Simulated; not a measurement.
# KSe3Ga2S8, PBE: a self-consistent calculation at fixed positions

Program: an electronic-structure code (development build), plane waves with its own PAW datasets. The cell is a known structure type with other elements put in, then strained and with its atoms displaced. It was generated, and needn't be a real material.

## Input

Lengths are in Å, energies in eV and positions fractional. Keys for the starting density, mixing and convergence are left out.

```yaml
crystal:
  lattice:
    - [3.81668, 6.591302, 0.061703]
    - [-3.660341, 6.50104, -0.04433]
    - [0.085389, 0.008078, 6.173339]
  atoms:
    - { symbol: K, position: [0.008824, 0.991106, 0.498313] }
    - { symbol: Se, position: [0.492191, 0.493304, 0.00084] }
    - { symbol: Se, position: [0.99504, 0.504669, 0.996249] }
    - { symbol: Se, position: [0.494154, 0.005894, 0.003904] }
    - { symbol: Ga, position: [0.659058, 0.668152, 0.602003] }
    - { symbol: Ga, position: [0.325411, 0.333455, 0.396812] }
    - { symbol: S, position: [0.667993, 0.67246, 0.224356] }
    - { symbol: S, position: [0.332024, 0.337285, 0.771045] }
    - { symbol: S, position: [0.831055, 0.349272, 0.755356] }
    - { symbol: S, position: [0.824145, 0.821486, 0.752731] }
    - { symbol: S, position: [0.354709, 0.831005, 0.751196] }
    - { symbol: S, position: [0.171389, 0.646703, 0.233513] }
    - { symbol: S, position: [0.640384, 0.189633, 0.247566] }
    - { symbol: S, position: [0.191049, 0.183772, 0.241823] }
kpoints:
  mp_grid: { grid: [3, 3, 3], shift: [0.5, 0.0, 0.0] }
magnetization:
  spin_polarized: false
scf:
  occupations: { method: fermi_dirac }
  lower_state_search: "off"
hamiltonian:
  pseudopotentials: { kind: paw }
  xc: pbe
basis:
  ecutwfc: 420
```

## Result

- Free energy: -32727.0725 eV per cell, -2337.6480 eV per atom (its zero depends on the PAW datasets)
- Energy extrapolated to zero smearing: -32726.9587 eV per cell
- Valence electrons: 131
- k-points at the start of the run: 14
- Spin: not polarised

Electrons near each atom are the smooth valence density's integral over a sphere (radii in Å: K 1.40, Se 1.40, Ga 1.40, S 1.32). The spheres may overlap, only waves up to 11 Å⁻¹ are summed, and the values aren't ionic charges.

| Atom | Electrons |
|---|---|
| K 1 | 8.03 |
| Se 2 | 14.81 |
| Se 3 | 14.83 |
| Se 4 | 14.87 |
| Ga 5 | 12.44 |
| Ga 6 | 12.62 |
| S 7 | 5.28 |
| S 8 | 5.31 |
| S 9 | 5.29 |
| S 10 | 5.30 |
| S 11 | 5.34 |
| S 12 | 5.34 |
| S 13 | 5.31 |
| S 14 | 5.46 |

Long-wave Fourier components of the smooth valence density, as its integral over the cell times exp(-iG·r), in electrons:

| h k l | d, Å | Re | Im |
|---|---|---|---|
| 1 0 0 | 6.558 | -20.7 | -2.08 |
| 1 1 0 | 6.545 | -21.8 | 1.15 |
| 0 1 0 | 6.424 | -20.7 | -0.47 |
| 0 0 1 | 6.171 | 19.2 | -0.14 |
| 1 0 1 | 4.553 | -24.0 | 0.44 |
| 0 1 -1 | 4.503 | 0.40 | -0.85 |
| 1 1 1 | 4.495 | 1.15 | 2.40 |
| 1 1 -1 | 4.485 | -24.5 | 1.03 |
| 1 0 -1 | 4.438 | 0.95 | -0.86 |
| 0 1 1 | 4.400 | -24.2 | -0.97 |
| 2 1 0 | 3.808 | 14.5 | 0.65 |
| 1 -1 0 | 3.737 | 14.1 | -1.54 |
| 1 2 0 | 3.729 | 14.3 | -1.17 |
| 2 0 0 | 3.279 | 18.2 | 1.53 |

This state isn't known to be the ground state.
